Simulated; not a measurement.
# Ti2S6, a composed functional: a self-consistent calculation at fixed positions

Program: an electronic-structure code (development build), plane waves with its own PAW datasets. The cell is strained, with displaced atoms. It was generated, and needn't be a real material.

## Input

Lengths are in Å, energies in eV and positions fractional. Keys for the starting density, mixing and convergence are left out.

```yaml
crystal:
  lattice:
    - [4.893318, 0.046575, -0.068042]
    - [0.031806, 3.3174, 0.069578]
    - [-1.266061, 0.167641, 8.762975]
  atoms:
    - { symbol: Ti, position: [0.271185, 0.239346, 0.158942] }
    - { symbol: Ti, position: [0.718647, 0.781641, 0.854171] }
    - { symbol: S, position: [0.457904, 0.264222, 0.674286] }
    - { symbol: S, position: [0.541427, 0.775644, 0.334741] }
    - { symbol: S, position: [0.752976, 0.259776, 0.05338] }
    - { symbol: S, position: [0.254169, 0.765956, 0.955175] }
    - { symbol: S, position: [0.885366, 0.265292, 0.673819] }
    - { symbol: S, position: [0.109495, 0.774108, 0.327083] }
kpoints:
  mp_grid: { grid: [3, 4, 1], shift: [0, 0, 0] }
magnetization:
  spin_polarized: false
scf:
  occupations: { method: fermi_dirac, width: 0.0303 }
hamiltonian:
  pseudopotentials: { kind: paw }
  xc:
    exchange: pbe
    correlation: pbe
    exx: { coeff: 0.317, omega: 0.181 }
basis:
  ecutwfc: 420
```

## Result

The hybrid ran on the mesh above. Its free energy and density were then corrected to a 4×5×2 mesh, by adding the change that a PBE run showed between the two meshes.

- Free energy: -10422.1850 eV per cell, -1302.7731 eV per atom (its zero depends on the PAW datasets)
- Valence electrons: 60
- k-points at the start of the run: 7
- Spin: not polarised

Electrons near each atom are the smooth valence density's integral over a sphere (radii in Å: Ti 1.40, S 1.32). The spheres may overlap, only waves up to 11 Å⁻¹ are summed, and the values aren't ionic charges.

| Atom | Electrons |
|---|---|
| Ti 1 | 11.09 |
| Ti 2 | 11.03 |
| S 3 | 5.44 |
| S 4 | 5.43 |
| S 5 | 5.49 |
| S 6 | 5.47 |
| S 7 | 5.42 |
| S 8 | 5.47 |

Long-wave Fourier components of the smooth valence density, as its integral over the cell times exp(-iG·r), in electrons:

| h k l | d, Å | Re | Im |
|---|---|---|---|
| 0 0 1 | 8.739 | 12.9 | -0.63 |
| 1 0 0 | 4.832 | -4.91 | -0.02 |
| 1 0 -1 | 4.542 | 14.4 | 1.02 |
| 0 0 2 | 4.369 | -8.25 | 0.40 |
| 1 0 1 | 3.972 | -15.1 | -0.20 |
| 1 0 -2 | 3.529 | 10.4 | 1.85 |
| 0 1 0 | 3.315 | 2.59 | -0.19 |
| 0 1 1 | 3.143 | -3.09 | 0.01 |
| 0 1 -1 | 3.057 | 5.32 | 0.61 |
| 1 0 2 | 3.014 | -7.39 | 0.33 |
| 0 0 3 | 2.913 | -0.93 | 0.98 |
| 1 1 0 | 2.766 | -7.11 | -0.21 |
| 1 -1 0 | 2.702 | 6.32 | 0.70 |
| 0 1 2 | 2.696 | -21.9 | 3.28 |

This state isn't known to be the ground state.
